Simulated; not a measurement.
# CrRb2F6, r2SCAN: a self-consistent calculation at fixed positions

Program: an electronic-structure code (development build), plane waves with its own PAW datasets. The cell is a slab in vacuum. It was generated, and needn't be a real material.

## Input

Lengths are in Å, energies in eV and positions fractional. Keys for the starting density, mixing and convergence are left out.

```yaml
crystal:
  lattice:
    - [6.069221, 0.0, 0.0]
    - [0.077118, 6.066459, 0.0]
    - [0.0, 0.0, 19.83640782]
  atoms:
    - { symbol: Cr, position: [0.431294, 0.606776, 0.5650293] }
    - { symbol: Rb, position: [0.379352, 0.094266, 0.45057506] }
    - { symbol: Rb, position: [0.912987, 0.594253, 0.44869204] }
    - { symbol: F, position: [0.604133, 0.406669, 0.55654128] }
    - { symbol: F, position: [0.589173, 0.807236, 0.56145669] }
    - { symbol: F, position: [0.18032, 0.805688, 0.56218144] }
    - { symbol: F, position: [0.188635, 0.382327, 0.571495] }
    - { symbol: F, position: [0.872392, 0.082673, 0.428505] }
    - { symbol: F, position: [0.3974, 0.576335, 0.47861431] }
kpoints:
  mp_grid: { grid: [3, 3, 1], shift: [0.0, 0.0, 0.0] }
magnetization:
  spin_polarized: false
scf:
  occupations: { method: fermi_dirac }
  lower_state_search: "off"
hamiltonian:
  pseudopotentials: { kind: paw }
  xc: r2scan
efield:
  axis: 3
  dipole_correction: true
  amplitude: -0.138
basis:
  ecutwfc: 500
```

## Result

- Free energy: -14800.4485 eV per cell, -1644.4943 eV per atom (its zero depends on the PAW datasets)
- Energy extrapolated to zero smearing: -14800.3117 eV per cell
- Valence electrons: 74
- k-points at the start of the run: 5
- Spin: not polarised

Electrons near each atom are the smooth valence density's integral over a sphere (radii in Å: Cr 1.40, Rb 1.40, F 0.96). The spheres may overlap, only waves up to 11 Å⁻¹ are summed, and the values aren't ionic charges.

| Atom | Electrons |
|---|---|
| Cr 1 | 16.56 |
| Rb 2 | 7.44 |
| Rb 3 | 7.44 |
| F 4 | 6.85 |
| F 5 | 6.89 |
| F 6 | 6.69 |
| F 7 | 6.67 |
| F 8 | 6.66 |
| F 9 | 6.78 |

Long-wave Fourier components of the smooth valence density, as the integral over the cell of the density times exp(-iG·r), in electrons:

| h k l | d, Å | Re | Im |
|---|---|---|---|
| 0 0 1 | 19.836 | -68.4 | 6.91 |
| 0 0 2 | 9.918 | 52.7 | -12.4 |
| 0 0 3 | 6.612 | -30.7 | 15.3 |
| 1 0 0 | 6.069 | -15.8 | -10.0 |
| 0 1 0 | 6.066 | -15.1 | 11.3 |
| 1 0 1 | 5.803 | 20.8 | 1.76 |
| 1 0 -1 | 5.803 | 9.39 | 17.1 |
| 0 1 1 | 5.801 | 8.85 | -18.5 |
| 0 1 -1 | 5.801 | 19.7 | -2.89 |
| 1 0 2 | 5.177 | -22.9 | 6.04 |
| 1 0 -2 | 5.177 | -3.15 | -21.4 |
| 0 1 2 | 5.175 | -2.29 | 22.7 |
| 0 1 -2 | 5.175 | -21.7 | -4.79 |
| 0 0 4 | 4.959 | 6.99 | -15.0 |

This state isn't known to be the ground state. Spin polarisation was switched off, and a magnetic state may lie much lower.
